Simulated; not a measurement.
# Ni2As2S2, a composed functional: a self-consistent calculation at fixed positions

Program: an electronic-structure code (development build), plane waves with its own PAW datasets. The cell is a known structure type with other elements put in, at an estimated volume. It was generated, and needn't be a real material.

## Input

Lengths are in Å, energies in eV and positions fractional. Keys for the starting density, mixing and convergence are left out.

```yaml
crystal:
  lattice:
    - [0.0, 0.0, 4.69773296]
    - [3.41816049, 0.0, 0.0]
    - [1.70907974, 5.90572172, -2.34886698]
  atoms:
    - { symbol: Ni, position: [0.6232, 0.8768, 0.2464], spin: 2.0 }
    - { symbol: Ni, position: [0.3768, 0.1232, 0.7536], spin: 2.0 }
    - { symbol: As, position: [0.235, 0.5, 0.0] }
    - { symbol: As, position: [0.765, 0.5, 0.0] }
    - { symbol: S, position: [0.212, 0.788, 0.424] }
    - { symbol: S, position: [0.788, 0.212, 0.576] }
kpoints:
  mp_grid: { grid: [4, 6, 3], shift: [0, 0, 0] }
magnetization:
  spin_polarized: true
scf:
  occupations: { method: gaussian, width: 0.0232 }
hamiltonian:
  pseudopotentials: { kind: paw }
  xc:
    exchange: pbe
    correlation: pbe
    exx: { coeff: 0.12, omega: 0.33 }
basis:
  ecutwfc: 420
```

## Result

- Free energy: -23193.3538 eV per cell, -3865.5590 eV per atom (its zero depends on the PAW datasets)
- Energy extrapolated to zero smearing: -23193.3533 eV per cell
- Valence electrons: 78
- k-points at the start of the run: 38
- Spin: collinear
- Total spin moment of the cell: about 0.8 μB

Electrons near each atom are the smooth valence density's integral over a sphere (radii in Å: Ni 1.38, As 1.40, S 1.32). The spheres may overlap, only waves up to 11 Å⁻¹ are summed, and the values aren't ionic charges. The spin moments are the program's own, from other spheres that don't overlap.

| Atom | Electrons | Spin moment, μB |
|---|---|---|
| Ni 1 | 17.58 | 0.41 |
| Ni 2 | 17.58 | 0.41 |
| As 3 | 14.31 | 0.00 |
| As 4 | 14.31 | 0.00 |
| S 5 | 5.12 | 0.03 |
| S 6 | 5.12 | 0.03 |

Long-wave Fourier components of the smooth valence density, as the integral over the cell of the density times exp(-iG·r), in electrons:

| h k l | d, Å | Re | Im |
|---|---|---|---|
| 0 0 1 | 5.906 | 18.6 | 0.00 |
| 1 0 0 | 4.365 | -18.1 | 0.00 |
| 1 0 -1 | 4.365 | -18.1 | 0.00 |
| 0 1 0 | 3.283 | 0.52 | 0.00 |
| 0 1 1 | 3.283 | 0.52 | 0.00 |
| 1 0 -2 | 3.018 | 17.0 | 0.00 |
| 1 0 1 | 3.018 | 17.0 | 0.00 |
| 0 0 2 | 2.953 | -4.35 | 0.00 |
| 1 1 0 | 2.764 | -23.5 | 0.00 |
| 1 -1 -1 | 2.764 | -23.5 | 0.00 |
| 0 1 2 | 2.581 | -37.5 | 0.00 |
| 0 1 -1 | 2.581 | -37.5 | 0.00 |
| 1 1 1 | 2.503 | -5.30 | 0.00 |
| 1 1 -1 | 2.503 | -5.30 | 0.00 |

This state isn't known to be the ground state.
